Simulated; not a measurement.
# La2Al2Tl2, HSE06: a self-consistent calculation at fixed positions

Program: an electronic-structure code (development build), plane waves with its own PAW datasets. The cell is a known structure type with other elements put in, then strained and with its atoms displaced. It was generated, and needn't be a real material.

## Input

Lengths are in Å, energies in eV and positions fractional. Keys for the starting density, mixing and convergence are left out.

```yaml
crystal:
  lattice:
    - [0.071089, 4.75762, -0.033194]
    - [4.572437, 0.071089, -0.155717]
    - [2.589767, 2.471484, -7.411153]
  atoms:
    - { symbol: La, position: [0.593958, 0.573175, 0.81883] }
    - { symbol: La, position: [0.358658, 0.858624, 0.323067] }
    - { symbol: Al, position: [0.165273, 0.12638, 0.668311] }
    - { symbol: Al, position: [0.908264, 0.390884, 0.177847] }
    - { symbol: Tl, position: [0.969991, 0.023566, 0.995224] }
    - { symbol: Tl, position: [0.738059, 0.230029, 0.480544] }
kpoints:
  mp_grid: { grid: [2, 3, 2], shift: [0, 0, 0] }
magnetization:
  spin_polarized: false
scf:
  occupations: { method: methfessel_paxton, width: 0.1186 }
hamiltonian:
  pseudopotentials: { kind: paw }
  xc: hse06
basis:
  ecutwfc: 420
```

## Result

The hybrid ran on the mesh above. Its free energy and density were then corrected to a 4×4×3 mesh, by adding the change that a PBE run showed between the two meshes.

- Free energy: -36481.1868 eV per cell, -6080.1978 eV per atom (its zero depends on the PAW datasets)
- Valence electrons: 54
- k-points at the start of the run: 8
- Spin: not polarised

Electrons near each atom are the smooth valence density's integral over a sphere (radii in Å: La 1.40, Al 1.40, Tl 1.40). The spheres may overlap, only waves up to 11 Å⁻¹ are summed, and the values aren't ionic charges.

| Atom | Electrons |
|---|---|
| La 1 | 8.11 |
| La 2 | 8.14 |
| Al 3 | 2.18 |
| Al 4 | 2.46 |
| Tl 5 | 11.64 |
| Tl 6 | 11.71 |

Long-wave Fourier components of the smooth valence density, as its integral over the cell times exp(-iG·r), in electrons:

| h k l | d, Å | Re | Im |
|---|---|---|---|
| 0 0 1 | 7.303 | -0.26 | -1.03 |
| 1 0 1 | 4.540 | 4.93 | -4.25 |
| 1 0 0 | 4.505 | 1.03 | 9.50 |
| 0 1 1 | 4.444 | 3.84 | 0.00 |
| 0 1 0 | 4.270 | 8.65 | -4.74 |
| 0 0 2 | 3.651 | 8.69 | 9.05 |
| 0 1 2 | 3.452 | 6.38 | -12.0 |
| 1 0 2 | 3.425 | 9.59 | 3.79 |
| 1 0 -1 | 3.380 | 11.7 | -2.26 |
| 1 1 1 | 3.342 | 0.48 | -0.23 |
| 1 -1 0 | 3.244 | -0.51 | 2.19 |
| 0 1 -1 | 3.218 | 2.74 | 10.6 |
| 1 1 2 | 3.111 | 17.1 | 11.8 |
| 1 -1 -1 | 3.011 | 15.7 | -7.10 |

This state isn't known to be the ground state.
